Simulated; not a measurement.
# ScB12, r2SCAN: a self-consistent calculation at fixed positions

Program: an electronic-structure code (development build), plane waves with its own PAW datasets. The cell is a slab in vacuum. It was generated, and needn't be a real material.

## Input

Lengths are in Å, energies in eV and positions fractional. Keys for the starting density, mixing and convergence are left out.

```yaml
crystal:
  lattice:
    - [5.06236, 0.0, 0.0]
    - [-0.150311, -5.126089, 0.0]
    - [0.0, 0.0, 19.53285349]
  atoms:
    - { symbol: Sc, position: [0.594079, 0.447582, 0.56435803] }
    - { symbol: B, position: [0.417607, 0.574865, 0.43646784] }
    - { symbol: B, position: [0.714709, 0.974746, 0.56327888] }
    - { symbol: B, position: [0.917157, 0.085002, 0.49752818] }
    - { symbol: B, position: [0.082231, 0.297813, 0.5563766] }
    - { symbol: B, position: [0.251197, 0.7746, 0.50151807] }
    - { symbol: B, position: [0.065779, 0.587637, 0.55965778] }
    - { symbol: B, position: [0.76838, 0.255186, 0.4420055] }
    - { symbol: B, position: [0.376621, 0.965571, 0.56483573] }
    - { symbol: B, position: [0.244314, 0.138723, 0.50497664] }
    - { symbol: B, position: [0.776103, 0.59002, 0.43516427] }
    - { symbol: B, position: [0.901496, 0.767538, 0.49636818] }
    - { symbol: B, position: [0.409544, 0.238637, 0.44159793] }
kpoints:
  mp_grid: { grid: [4, 4, 1], shift: [0.0, 0.0, 0.0] }
magnetization:
  spin_polarized: false
scf:
  occupations: { method: fermi_dirac }
  lower_state_search: "off"
hamiltonian:
  pseudopotentials: { kind: paw }
  xc: r2scan
efield:
  axis: 3
  dipole_correction: true
basis:
  ecutwfc: 500
```

## Result

- Free energy: -4008.3244 eV per cell, -308.3326 eV per atom (its zero depends on the PAW datasets)
- Energy extrapolated to zero smearing: -4008.2308 eV per cell
- Valence electrons: 47
- k-points at the start of the run: 10
- Spin: not polarised

Electrons near each atom are the smooth valence density's integral over a sphere (radii in Å: Sc 1.40, B 1.15). The spheres may overlap, only waves up to 11 Å⁻¹ are summed, and the values aren't ionic charges.

| Atom | Electrons |
|---|---|
| Sc 1 | 9.51 |
| B 2 | 2.78 |
| B 3 | 2.89 |
| B 4 | 3.79 |
| B 5 | 3.47 |
| B 6 | 3.31 |
| B 7 | 3.30 |
| B 8 | 3.07 |
| B 9 | 3.17 |
| B 10 | 3.99 |
| B 11 | 3.02 |
| B 12 | 3.58 |
| B 13 | 3.08 |

Long-wave Fourier components of the smooth valence density, as its integral over the cell times exp(-iG·r), in electrons:

| h k l | d, Å | Re | Im |
|---|---|---|---|
| 0 0 1 | 19.533 | -43.5 | 4.17 |
| 0 0 2 | 9.766 | 34.2 | -7.32 |
| 0 0 3 | 6.511 | -21.8 | 8.83 |
| 0 1 0 | 5.126 | -6.13 | -3.71 |
| 1 0 0 | 5.060 | -4.47 | 3.45 |
| 0 1 1 | 4.958 | 5.67 | 2.59 |
| 0 1 -1 | 4.958 | 4.98 | 4.09 |
| 1 0 1 | 4.899 | 3.40 | -3.90 |
| 1 0 -1 | 4.899 | 4.12 | -2.07 |
| 0 0 4 | 4.883 | 9.40 | -8.60 |
| 0 1 2 | 4.539 | -3.75 | -0.82 |
| 0 1 -2 | 4.539 | -2.46 | -3.83 |
| 1 0 2 | 4.493 | -1.17 | 3.41 |
| 1 0 -2 | 4.493 | -2.49 | 0.00 |

This state isn't known to be the ground state.
